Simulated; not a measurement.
# HgC4F6, r2SCAN: a self-consistent calculation at fixed positions

Program: an electronic-structure code (development build), plane waves with its own PAW datasets. The cell is strained, with displaced atoms. It was generated, and needn't be a real material.

## Input

Lengths are in Å, energies in eV and positions fractional. Keys for the starting density, mixing and convergence are left out.

```yaml
crystal:
  lattice:
    - [5.065002, 0.021941, -0.073177]
    - [-1.704421, 5.322135, 0.015614]
    - [-2.254433, -2.29231, 5.670128]
  atoms:
    - { symbol: Hg, position: [0.024064, 0.027294, 0.994519] }
    - { symbol: C, position: [0.1915, 0.140148, 0.823314] }
    - { symbol: C, position: [0.75267, 0.869887, 0.18744] }
    - { symbol: F, position: [0.332186, 0.039178, 0.74251] }
    - { symbol: F, position: [0.604202, 0.966833, 0.245268] }
    - { symbol: C, position: [0.192041, 0.335576, 0.735165] }
    - { symbol: C, position: [0.832067, 0.651106, 0.277042] }
    - { symbol: F, position: [0.263804, 0.333857, 0.571837] }
    - { symbol: F, position: [0.66953, 0.628768, 0.396041] }
    - { symbol: F, position: [0.975484, 0.439017, 0.772683] }
    - { symbol: F, position: [0.965678, 0.527768, 0.198535] }
kpoints:
  mp_grid: { grid: [4, 4, 3], shift: [0.5, 0.0, 0.0] }
magnetization:
  spin_polarized: false
scf:
  occupations: { method: cold, width: 0.1407 }
  lower_state_search: "off"
hamiltonian:
  pseudopotentials: { kind: paw }
  xc: r2scan
basis:
  ecutwfc: 500
```

## Result

- Free energy: -19678.3344 eV per cell, -1788.9395 eV per atom (its zero depends on the PAW datasets)
- Energy extrapolated to zero smearing: -19678.3344 eV per cell
- Valence electrons: 78
- k-points at the start of the run: 24
- Spin: not polarised

Electrons near each atom are the smooth valence density's integral over a sphere (radii in Å: Hg 1.40, C 1.06, F 0.96). The spheres may overlap, only waves up to 11 Å⁻¹ are summed, and the values aren't ionic charges.

| Atom | Electrons |
|---|---|
| Hg 1 | 19.09 |
| C 2 | 5.90 |
| C 3 | 5.31 |
| F 4 | 7.07 |
| F 5 | 7.09 |
| C 6 | 5.47 |
| C 7 | 5.49 |
| F 8 | 6.97 |
| F 9 | 6.89 |
| F 10 | 6.77 |
| F 11 | 6.95 |

Long-wave Fourier components of the smooth valence density, as its integral over the cell times exp(-iG·r), in electrons:

| h k l | d, Å | Re | Im |
|---|---|---|---|
| 0 0 1 | 5.633 | 11.1 | -0.22 |
| 0 1 0 | 4.937 | 9.81 | -5.44 |
| 0 1 -1 | 4.691 | 0.63 | -3.53 |
| 1 0 -1 | 4.577 | -4.55 | -5.39 |
| 1 0 0 | 4.287 | 19.6 | -2.41 |
| 1 -1 0 | 4.239 | 18.0 | -0.13 |
| 1 -1 -1 | 3.625 | 1.43 | -2.11 |
| 1 -1 1 | 3.190 | 6.24 | 1.47 |
| 0 1 1 | 3.168 | 34.4 | 0.23 |
| 1 1 -1 | 3.139 | 7.09 | -4.84 |
| 1 0 -2 | 3.099 | 12.6 | -2.80 |
| 0 1 -2 | 2.976 | 12.7 | -2.67 |
| 1 0 1 | 2.838 | 36.9 | 3.79 |
| 0 0 2 | 2.817 | -9.49 | -0.11 |

This state isn't known to be the ground state.
